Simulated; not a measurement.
# O2SSm2, r2SCAN: a self-consistent calculation at fixed positions

Program: an electronic-structure code (development build), plane waves with its own PAW datasets. The cell is a slab in vacuum. It was generated, and needn't be a real material.

## Input

Lengths are in Å, energies in eV and positions fractional. Keys for the starting density, mixing and convergence are left out.

```yaml
crystal:
  lattice:
    - [6.772415, 0.0, 0.0]
    - [3.409495, -7.135744, 0.0]
    - [0.0, 0.0, 18.7034763]
  atoms:
    - { symbol: O, position: [0.655018, 0.676854, 0.52025044] }
    - { symbol: O, position: [0.076771, 0.469571, 0.54553903] }
    - { symbol: S, position: [0.131608, 0.010638, 0.47794223] }
    - { symbol: Sm, position: [0.376958, 0.276742, 0.45446097], spin: 5.0 }
    - { symbol: Sm, position: [0.957029, 0.739026, 0.51165293], spin: 5.0 }
kpoints:
  mp_grid: { grid: [3, 3, 1], shift: [0.0, 0.0, 0.0] }
magnetization:
  spin_polarized: true
scf:
  occupations: { method: methfessel_paxton, width: 0.0106 }
hamiltonian:
  pseudopotentials: { kind: paw }
  xc: r2scan
efield:
  axis: 3
  dipole_correction: true
basis:
  ecutwfc: 500
```

## Result

- Free energy: -18557.5845 eV per cell, -3711.5169 eV per atom (its zero depends on the PAW datasets)
- Energy extrapolated to zero smearing: -18557.5845 eV per cell
- Valence electrons: 50
- k-points at the start of the run: 5
- Spin: collinear
- Total spin moment of the cell: about 10.0 μB

Electrons near each atom are the smooth valence density's integral over a sphere (radii in Å: O 0.95, S 1.32, Sm 1.40). The spheres may overlap, only waves up to 11 Å⁻¹ are summed, and the values aren't ionic charges. The spin moments are the program's own, from other spheres that don't overlap.

| Atom | Electrons | Spin moment, μB |
|---|---|---|
| O 1 | 5.34 | -0.94 |
| O 2 | 5.58 | -0.28 |
| S 3 | 5.10 | -0.25 |
| Sm 4 | 13.66 | 5.81 |
| Sm 5 | 13.85 | 4.97 |

Long-wave Fourier components of the smooth valence density, as its integral over the cell times exp(-iG·r), in electrons:

| h k l | d, Å | Re | Im |
|---|---|---|---|
| 0 0 1 | 18.703 | -48.2 | -1.46 |
| 0 0 2 | 9.352 | 43.1 | 2.46 |
| 0 1 0 | 7.136 | -6.18 | 4.02 |
| 0 1 1 | 6.667 | 0.91 | -6.83 |
| 0 1 -1 | 6.667 | 10.9 | -2.12 |
| 0 0 3 | 6.234 | -35.7 | -2.72 |
| 1 1 0 | 6.126 | -16.9 | 15.1 |
| 1 0 0 | 6.111 | 8.89 | -7.53 |
| 1 1 1 | 5.822 | 17.8 | -15.3 |
| 1 1 -1 | 5.822 | 14.5 | -13.8 |
| 1 0 1 | 5.809 | -11.9 | 10.9 |
| 1 0 -1 | 5.809 | -5.76 | 2.92 |
| 0 1 2 | 5.673 | 4.20 | 10.1 |
| 0 1 -2 | 5.673 | -14.5 | 1.38 |

This state isn't known to be the ground state. An open f shell has many self-consistent states, and a run often ends in a higher one.
